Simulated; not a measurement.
# TmK3O8V2, r2SCAN: a self-consistent calculation at fixed positions

Program: an electronic-structure code (development build), plane waves with its own PAW datasets. The cell is strained, with displaced atoms. It was generated, and needn't be a real material.

## Input

Lengths are in Å, energies in eV and positions fractional. Keys for the starting density, mixing and convergence are left out.

```yaml
crystal:
  lattice:
    - [2.989215, 5.175768, -0.00237]
    - [-2.996438, 5.179938, -0.003376]
    - [0.001301, -0.00429, 7.745095]
  atoms:
    - { symbol: Tm, position: [0.000368, 0.994978, 0.502515] }
    - { symbol: K, position: [0.653086, 0.667343, 0.706257] }
    - { symbol: K, position: [0.332179, 0.334016, 0.292226] }
    - { symbol: O, position: [0.662832, 0.681055, 0.031245] }
    - { symbol: O, position: [0.338944, 0.34335, 0.973063] }
    - { symbol: O, position: [0.179065, 0.654203, 0.686354] }
    - { symbol: O, position: [0.174271, 0.184984, 0.665723] }
    - { symbol: O, position: [0.649168, 0.170063, 0.677583] }
    - { symbol: O, position: [0.830205, 0.339257, 0.332138] }
    - { symbol: O, position: [0.341731, 0.831028, 0.324816] }
    - { symbol: O, position: [0.825133, 0.842536, 0.325231] }
    - { symbol: V, position: [0.675058, 0.678797, 0.245204] }
    - { symbol: V, position: [0.339666, 0.332723, 0.75274] }
    - { symbol: K, position: [0.011759, 0.991646, 0.001168] }
kpoints:
  mp_grid: { grid: [4, 4, 3], shift: [0.5, 0.5, 0.5] }
magnetization:
  spin_polarized: false
scf:
  occupations: { method: fermi_dirac, width: 0.0214 }
  lower_state_search: standard
hamiltonian:
  pseudopotentials: { kind: paw }
  xc: r2scan
basis:
  ecutwfc: 500
```

## Result

- Free energy: -27948.1328 eV per cell, -1996.2952 eV per atom (its zero depends on the PAW datasets)
- Energy extrapolated to zero smearing: -27948.1136 eV per cell
- Valence electrons: 124
- k-points at the start of the run: 24
- Spin: not polarised

Electrons near each atom are the smooth valence density's integral over a sphere (radii in Å: Tm 1.40, K 1.40, O 0.95, V 1.40). The spheres may overlap, only waves up to 11 Å⁻¹ are summed, and the values aren't ionic charges.

| Atom | Electrons |
|---|---|
| Tm 1 | 20.91 |
| K 2 | 7.86 |
| K 3 | 7.86 |
| O 4 | 5.70 |
| O 5 | 5.68 |
| O 6 | 5.73 |
| O 7 | 5.72 |
| O 8 | 5.75 |
| O 9 | 5.65 |
| O 10 | 5.67 |
| O 11 | 5.75 |
| V 12 | 14.08 |
| V 13 | 14.59 |
| K 14 | 7.80 |

Long-wave Fourier components of the smooth valence density, as its integral over the cell times exp(-iG·r), in electrons:

| h k l | d, Å | Re | Im |
|---|---|---|---|
| 0 0 1 | 7.745 | -21.4 | 0.27 |
| 0 1 0 | 5.185 | 8.68 | 1.10 |
| 1 0 0 | 5.179 | 6.46 | -0.79 |
| 1 1 0 | 5.178 | 7.29 | 2.14 |
| 0 1 -1 | 4.311 | -34.7 | 2.61 |
| 0 1 1 | 4.307 | -0.71 | -0.42 |
| 1 1 -1 | 4.307 | -0.67 | -1.32 |
| 1 0 -1 | 4.306 | -35.0 | 1.03 |
| 1 0 1 | 4.305 | -0.36 | -1.73 |
| 1 1 1 | 4.302 | -33.7 | 2.06 |
| 0 0 2 | 3.873 | -13.9 | -0.73 |
| 0 1 -2 | 3.104 | 26.0 | 0.36 |
| 1 1 -2 | 3.103 | 29.2 | -2.24 |
| 1 0 -2 | 3.102 | 27.1 | -0.48 |

This state isn't known to be the ground state.
